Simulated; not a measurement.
# Sc2Pt6Bi2IO4Lu, a composed functional: a self-consistent calculation at fixed positions

Program: an electronic-structure code (development build), plane waves with its own PAW datasets. The cell is a stack of two films. It was generated, and needn't be a real material.

## Input

Lengths are in Å, energies in eV and positions fractional. Keys for the starting density, mixing and convergence are left out.

```yaml
crystal:
  lattice:
    - [3.937682, -0.009164, -0.018602]
    - [0.009164, -3.957997, 0.02458]
    - [-0.087675, -0.115853, 18.815825]
  atoms:
    - { symbol: Sc, position: [0.873385, 0.560458, 0.163874] }
    - { symbol: Sc, position: [0.898207, 0.545059, 0.385144] }
    - { symbol: Pt, position: [0.477502, 0.529254, 0.068155] }
    - { symbol: Pt, position: [0.449684, 0.524302, 0.276781] }
    - { symbol: Pt, position: [0.889983, 0.99427, 0.053734] }
    - { symbol: Pt, position: [0.991004, 0.981975, 0.29379] }
    - { symbol: Pt, position: [0.455449, 0.062963, 0.175697] }
    - { symbol: Pt, position: [0.437394, 0.104641, 0.373887] }
    - { symbol: Bi, position: [0.891584, 0.591524, 0.532607] }
    - { symbol: Bi, position: [0.778072, 0.516084, 0.786571] }
    - { symbol: I, position: [0.356077, 0.054849, 0.911095] }
    - { symbol: O, position: [0.325002, 0.504949, 0.591204] }
    - { symbol: O, position: [0.842152, 0.984852, 0.581614] }
    - { symbol: O, position: [0.377383, 0.618551, 0.726074] }
    - { symbol: O, position: [0.881095, 0.102829, 0.730227] }
    - { symbol: Lu, position: [0.260368, 0.058656, 0.658199] }
kpoints:
  mp_grid: { grid: [5, 5, 1], shift: [0.5, 0.5, 0.0] }
magnetization:
  spin_polarized: false
scf:
  occupations: { method: fermi_dirac }
  lower_state_search: "off"
hamiltonian:
  pseudopotentials: { kind: paw }
  xc: { exchange: { rpw86: 0.84, b88: 0.16 }, correlation: lyp }
basis:
  ecutwfc: 420
```

## Result

- Free energy: -129352.6234 eV per cell, -8084.5390 eV per atom (its zero depends on the PAW datasets)
- Energy extrapolated to zero smearing: -129352.5199 eV per cell
- Valence electrons: 226
- k-points at the start of the run: 13
- Spin: not polarised

Electrons near each atom are the smooth valence density's integral over a sphere (radii in Å: Sc 1.40, Pt 1.40, Bi 1.40, I 1.40, O 0.95, Lu 1.40). The spheres may overlap, only waves up to 11 Å⁻¹ are summed, and the values aren't ionic charges.

| Atom | Electrons |
|---|---|
| Sc 1 | 10.04 |
| Sc 2 | 10.00 |
| Pt 3 | 17.10 |
| Pt 4 | 17.30 |
| Pt 5 | 16.94 |
| Pt 6 | 17.36 |
| Pt 7 | 17.11 |
| Pt 8 | 17.37 |
| Bi 9 | 13.27 |
| Bi 10 | 12.98 |
| I 11 | 15.07 |
| O 12 | 5.75 |
| O 13 | 5.88 |
| O 14 | 5.78 |
| O 15 | 5.81 |
| Lu 16 | 23.14 |

Long-wave Fourier components of the smooth valence density, as its integral over the cell times exp(-iG·r), in electrons:

| h k l | d, Å | Re | Im |
|---|---|---|---|
| 0 0 1 | 18.814 | -4.03 | -27.9 |
| 0 0 2 | 9.407 | -28.1 | -24.7 |
| 0 0 3 | 6.271 | 31.5 | -3.90 |
| 0 0 4 | 4.704 | -17.7 | -21.6 |
| 0 1 0 | 3.958 | 20.5 | -5.62 |
| 1 0 0 | 3.938 | -14.7 | -8.99 |
| 0 1 1 | 3.883 | 8.25 | 4.14 |
| 0 1 -1 | 3.863 | 1.32 | -4.31 |
| 1 0 -1 | 3.861 | -26.7 | -4.50 |
| 1 0 1 | 3.847 | -4.81 | 18.3 |
| 0 0 5 | 3.763 | -12.7 | 3.36 |
| 0 1 2 | 3.664 | 1.50 | 2.17 |
| 1 0 -2 | 3.644 | 13.0 | 11.8 |
| 0 1 -2 | 3.632 | -7.58 | 8.83 |

This state isn't known to be the ground state.
